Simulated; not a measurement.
# Nb2La3N5, LDA with spin-orbit coupling: a self-consistent calculation at fixed positions

Program: an electronic-structure code (development build), plane waves with its own PAW datasets. The cell is a crystal's, with a point defect. It was generated, and needn't be a real material.

## Input

Lengths are in Å, energies in eV and positions fractional. Keys for the starting density, mixing and convergence are left out.

```yaml
crystal:
  lattice:
    - [0.075642, 3.9259, 0.031543]
    - [3.957128, 0.075642, 0.036961]
    - [1.924869, 1.922668, -10.123331]
  atoms:
    - { symbol: Nb, position: [0.401392, 0.417993, 0.201267] }
    - { symbol: Nb, position: [0.60681, 0.591747, 0.794447] }
    - { symbol: La, position: [0.999813, 0.011247, 0.999771] }
    - { symbol: La, position: [0.833847, 0.815133, 0.355337] }
    - { symbol: La, position: [0.18447, 0.190432, 0.635464] }
    - { symbol: "N", position: [0.307973, 0.296343, 0.398836] }
    - { symbol: "N", position: [0.683006, 0.69468, 0.607407] }
    - { symbol: "N", position: [0.909446, 0.412953, 0.167558] }
    - { symbol: "N", position: [0.423837, 0.92381, 0.171005] }
    - { symbol: "N", position: [0.599975, 0.093594, 0.828826] }
kpoints:
  mp_grid: { grid: [5, 5, 2], shift: [0.0, 0.5, 0.5] }
magnetization:
  noncollinear: true
  spin_orbit: true
scf:
  occupations: { method: gaussian, width: 0.1523 }
hamiltonian:
  pseudopotentials: { kind: paw_fr }
  xc: lda
total_charge: -2
basis:
  ecutwfc: 420
```

## Result

- Free energy: -28984.4710 eV per cell, -2898.4471 eV per atom (its zero depends on the PAW datasets)
- Energy extrapolated to zero smearing: -28984.4466 eV per cell
- Valence electrons: 86
- k-points at the start of the run: 25
- Spin: spinor wavefunctions, with every site's spin moment under 0.01 μB

Electrons near each atom are the smooth valence density's integral over a sphere (radii in Å: Nb 1.40, La 1.40, N 1.02). The spheres may overlap, only waves up to 11 Å⁻¹ are summed, and the values aren't ionic charges.

| Atom | Electrons |
|---|---|
| Nb 1 | 12.49 |
| Nb 2 | 12.18 |
| La 3 | 8.46 |
| La 4 | 8.44 |
| La 5 | 8.47 |
| N 6 | 4.87 |
| N 7 | 4.91 |
| N 8 | 5.07 |
| N 9 | 5.07 |
| N 10 | 5.03 |

Long-wave Fourier components of the smooth valence density, as its integral over the cell times exp(-iG·r), in electrons:

| h k l | d, Å | Re | Im |
|---|---|---|---|
| 0 0 1 | 10.155 | 3.66 | -4.28 |
| 0 0 2 | 5.078 | -17.0 | -4.45 |
| 0 1 0 | 3.895 | -3.60 | -2.52 |
| 0 1 1 | 3.869 | -0.91 | 1.35 |
| 1 0 0 | 3.863 | -9.12 | 2.56 |
| 1 0 1 | 3.841 | -8.79 | -1.23 |
| 0 1 -1 | 3.442 | 5.46 | -3.43 |
| 1 0 -1 | 3.417 | 7.47 | 4.65 |
| 0 1 2 | 3.388 | 7.79 | 2.84 |
| 0 0 3 | 3.385 | -6.83 | 0.12 |
| 1 0 2 | 3.372 | 6.90 | -3.79 |
| 0 1 -2 | 2.859 | 13.2 | -3.12 |
| 1 0 -2 | 2.844 | 18.6 | -0.82 |
| 1 1 1 | 2.840 | 20.4 | -0.23 |

This state isn't known to be the ground state.
